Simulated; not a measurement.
# NaFeZr2F10, r2SCAN: a self-consistent calculation at fixed positions

Program: an electronic-structure code (development build), plane waves with its own PAW datasets. The cell is a crystal's, with a point defect. It was generated, and needn't be a real material.

## Input

Lengths are in Å, energies in eV and positions fractional. Keys for the starting density, mixing and convergence are left out.

```yaml
crystal:
  lattice:
    - [4.447591, 3.239535, -0.042691]
    - [4.459457, -3.255511, 0.076919]
    - [3.339724, 0.117529, -6.561373]
  atoms:
    - { symbol: Na, position: [0.996962, 0.018836, 0.98675] }
    - { symbol: Fe, position: [0.001343, 0.993113, 0.498999] }
    - { symbol: Zr, position: [0.490748, 0.505897, 0.76184] }
    - { symbol: Zr, position: [0.51148, 0.492072, 0.245236] }
    - { symbol: F, position: [0.502477, 0.49261, 0.509772] }
    - { symbol: F, position: [0.33347, 0.682741, 0.000711] }
    - { symbol: F, position: [0.679929, 0.321853, 0.004664] }
    - { symbol: F, position: [0.245728, 0.250871, 0.34942] }
    - { symbol: F, position: [0.746615, 0.755961, 0.654291] }
    - { symbol: F, position: [0.260834, 0.272135, 0.872948] }
    - { symbol: F, position: [0.216602, 0.800817, 0.689159] }
    - { symbol: F, position: [0.193029, 0.785471, 0.319041] }
    - { symbol: F, position: [0.779249, 0.199722, 0.303966] }
    - { symbol: F, position: [0.802526, 0.20751, 0.70372] }
kpoints:
  mp_grid: { grid: [4, 4, 3], shift: [0.0, 0.0, 0.0] }
magnetization:
  spin_polarized: false
scf:
  occupations: { method: fermi_dirac, width: 0.0343 }
  lower_state_search: "off"
hamiltonian:
  pseudopotentials: { kind: paw }
  xc: r2scan
basis:
  ecutwfc: 500
```

## Result

- Free energy: -22476.4131 eV per cell, -1605.4581 eV per atom (its zero depends on the PAW datasets)
- Energy extrapolated to zero smearing: -22476.4029 eV per cell
- Valence electrons: 119
- k-points at the start of the run: 26
- Spin: not polarised

Electrons near each atom are the smooth valence density's integral over a sphere (radii in Å: Na 1.40, Fe 1.40, Zr 1.40, F 0.96). The spheres may overlap, only waves up to 11 Å⁻¹ are summed, and the values aren't ionic charges.

| Atom | Electrons |
|---|---|
| Na 1 | 8.60 |
| Fe 2 | 16.11 |
| Zr 3 | 11.09 |
| Zr 4 | 10.64 |
| F 5 | 6.94 |
| F 6 | 6.82 |
| F 7 | 6.84 |
| F 8 | 6.77 |
| F 9 | 6.79 |
| F 10 | 6.84 |
| F 11 | 6.83 |
| F 12 | 6.83 |
| F 13 | 6.84 |
| F 14 | 6.81 |

Long-wave Fourier components of the smooth valence density, as its integral over the cell times exp(-iG·r), in electrons:

| h k l | d, Å | Re | Im |
|---|---|---|---|
| 0 0 1 | 6.571 | -11.1 | 5.91 |
| 0 1 0 | 5.079 | -1.25 | -7.01 |
| 1 0 0 | 4.980 | -1.60 | -5.84 |
| 1 0 1 | 4.741 | -13.4 | -3.09 |
| 0 1 1 | 4.641 | -15.6 | -6.26 |
| 1 1 1 | 4.388 | -3.39 | -4.98 |
| 1 1 0 | 3.976 | 59.4 | 1.00 |
| 0 1 -1 | 3.594 | -2.23 | -6.18 |
| 1 0 -1 | 3.482 | -4.04 | -2.45 |
| 1 1 2 | 3.392 | 7.41 | -5.29 |
| 0 0 2 | 3.285 | 2.05 | 7.42 |
| 1 -1 0 | 3.246 | 27.5 | 0.84 |
| 1 0 2 | 3.244 | 32.2 | 0.58 |
| 0 1 2 | 3.156 | 31.3 | 1.42 |

This state isn't known to be the ground state.
